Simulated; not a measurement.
# Tl4PbHf2S8, PBE: a self-consistent calculation at fixed positions

Program: an electronic-structure code (development build), plane waves with its own PAW datasets. The cell is a crystal's, with a point defect. It was generated, and needn't be a real material.

## Input

Lengths are in Å, energies in eV and positions fractional. Keys for the starting density, mixing and convergence are left out.

```yaml
crystal:
  lattice:
    - [0.066104, 8.181749, 0.122891]
    - [7.786416, -4.028714, -0.09326]
    - [2.264284, -0.076847, -6.315746]
  atoms:
    - { symbol: Tl, position: [0.604999, 0.484057, 0.770153] }
    - { symbol: Tl, position: [0.114049, 0.516176, 0.693316] }
    - { symbol: Tl, position: [0.365434, 0.497812, 0.234342] }
    - { symbol: Tl, position: [0.841035, 0.475979, 0.295234] }
    - { symbol: Pb, position: [0.408389, 0.99835, 0.247179] }
    - { symbol: Hf, position: [0.133769, 0.011463, 0.751932] }
    - { symbol: Hf, position: [0.865467, 0.988147, 0.274241] }
    - { symbol: S, position: [0.20215, 0.167274, 0.991107] }
    - { symbol: S, position: [0.999643, 0.797367, 0.503199] }
    - { symbol: S, position: [0.8072, 0.818417, 0.992977] }
    - { symbol: S, position: [0.982749, 0.188089, 0.485771] }
    - { symbol: S, position: [0.426184, 0.203024, 0.542224] }
    - { symbol: S, position: [0.229716, 0.773393, 0.974917] }
    - { symbol: S, position: [0.568195, 0.810169, 0.435105] }
    - { symbol: S, position: [0.793862, 0.208493, 0.027681] }
kpoints:
  mp_grid: { grid: [3, 3, 3], shift: [0.5, 0.5, 0.0] }
magnetization:
  spin_polarized: false
scf:
  occupations: { method: fermi_dirac }
  lower_state_search: "off"
hamiltonian:
  pseudopotentials: { kind: paw }
  xc: pbe
basis:
  ecutwfc: 420
```

## Result

- Free energy: -96352.6256 eV per cell, -6423.5084 eV per atom (its zero depends on the PAW datasets)
- Energy extrapolated to zero smearing: -96352.4895 eV per cell
- Valence electrons: 166
- k-points at the start of the run: 14
- Spin: not polarised

Electrons near each atom are the smooth valence density's integral over a sphere (radii in Å: Tl 1.40, Pb 1.40, Hf 1.40, S 1.32). The spheres may overlap, only waves up to 11 Å⁻¹ are summed, and the values aren't ionic charges.

| Atom | Electrons |
|---|---|
| Tl 1 | 11.13 |
| Tl 2 | 11.15 |
| Tl 3 | 11.14 |
| Tl 4 | 11.12 |
| Pb 5 | 11.88 |
| Hf 6 | 24.07 |
| Hf 7 | 24.18 |
| S 8 | 5.40 |
| S 9 | 5.33 |
| S 10 | 5.21 |
| S 11 | 5.34 |
| S 12 | 5.34 |
| S 13 | 5.19 |
| S 14 | 5.48 |
| S 15 | 5.28 |

Long-wave Fourier components of the smooth valence density, as its integral over the cell times exp(-iG·r), in electrons:

| h k l | d, Å | Re | Im |
|---|---|---|---|
| 0 1 0 | 7.348 | 28.6 | -1.29 |
| 1 0 0 | 7.224 | 26.2 | -5.81 |
| 1 -1 0 | 7.071 | 27.8 | -7.19 |
| 0 0 1 | 6.304 | -6.93 | -12.3 |
| 0 1 1 | 5.879 | 4.21 | -11.0 |
| 1 -1 -1 | 5.226 | -29.4 | -11.1 |
| 1 0 1 | 5.122 | 25.8 | 6.81 |
| 1 0 -1 | 4.449 | -33.4 | -12.6 |
| 1 -1 1 | 4.315 | 29.6 | 6.12 |
| 1 1 0 | 4.250 | 20.5 | -4.64 |
| 1 -2 0 | 4.157 | 27.3 | -2.12 |
| 0 1 -1 | 4.137 | -1.54 | 9.60 |
| 1 1 1 | 4.098 | 29.6 | 4.10 |
| 1 -2 -1 | 4.091 | -26.2 | -12.3 |

This state isn't known to be the ground state.
